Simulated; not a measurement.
# SnLiPd2, a composed functional: a self-consistent calculation at fixed positions

Program: an electronic-structure code (development build), plane waves with its own PAW datasets. The cell is strained, with displaced atoms. It was generated, and needn't be a real material.

## Input

Lengths are in Å, energies in eV and positions fractional. Keys for the starting density, mixing and convergence are left out.

```yaml
crystal:
  lattice:
    - [0.061689, 3.105426, 3.155968]
    - [3.113377, 0.029528, 3.18813]
    - [3.115149, 3.139359, 0.027756]
  atoms:
    - { symbol: Sn, position: [0.032887, 0.970717, 0.005517] }
    - { symbol: Li, position: [0.508018, 0.45985, 0.483144] }
    - { symbol: Pd, position: [0.271438, 0.233681, 0.216409] }
    - { symbol: Pd, position: [0.721816, 0.831782, 0.697643] }
kpoints:
  mp_grid: { grid: [5, 5, 5], shift: [0.0, 0.0, 0.5] }
magnetization:
  spin_polarized: false
scf:
  occupations: { method: fermi_dirac, width: 0.0289 }
  lower_state_search: "off"
hamiltonian:
  pseudopotentials: { kind: paw }
  xc: { exchange: r2scan, correlation: pbesol }
basis:
  ecutwfc: 500
```

## Result

- Free energy: -20243.2463 eV per cell, -5060.8116 eV per atom (its zero depends on the PAW datasets)
- Energy extrapolated to zero smearing: -20243.2451 eV per cell
- Valence electrons: 53
- k-points at the start of the run: 63
- Spin: not polarised

Electrons near each atom are the smooth valence density's integral over a sphere (radii in Å: Sn 1.40, Li 1.40, Pd 1.40). The spheres may overlap, only waves up to 11 Å⁻¹ are summed, and the values aren't ionic charges.

| Atom | Electrons |
|---|---|
| Sn 1 | 12.55 |
| Li 2 | 3.18 |
| Pd 3 | 17.47 |
| Pd 4 | 17.55 |

Long-wave Fourier components of the smooth valence density, as its integral over the cell times exp(-iG·r), in electrons:

| h k l | d, Å | Re | Im |
|---|---|---|---|
| 1 1 1 | 3.644 | 4.95 | -1.39 |
| 0 0 1 | 3.601 | 5.78 | -0.95 |
| 0 1 0 | 3.597 | 15.1 | -0.48 |
| 1 0 0 | 3.548 | 2.91 | -1.88 |
| 1 1 0 | 3.158 | -13.3 | 4.64 |
| 1 0 1 | 3.107 | -12.4 | -8.72 |
| 0 1 1 | 3.083 | -13.1 | 0.44 |
| 1 2 1 | 2.227 | 23.0 | -0.30 |
| 0 1 -1 | 2.217 | 21.5 | -5.79 |
| 2 1 1 | 2.213 | 24.2 | 0.68 |
| 1 1 2 | 2.211 | 23.3 | 6.04 |
| 1 0 -1 | 2.185 | 23.5 | -5.36 |
| 1 -1 0 | 2.166 | 21.3 | 0.67 |
| 2 2 1 | 1.910 | 6.96 | -1.43 |

This state isn't known to be the ground state.
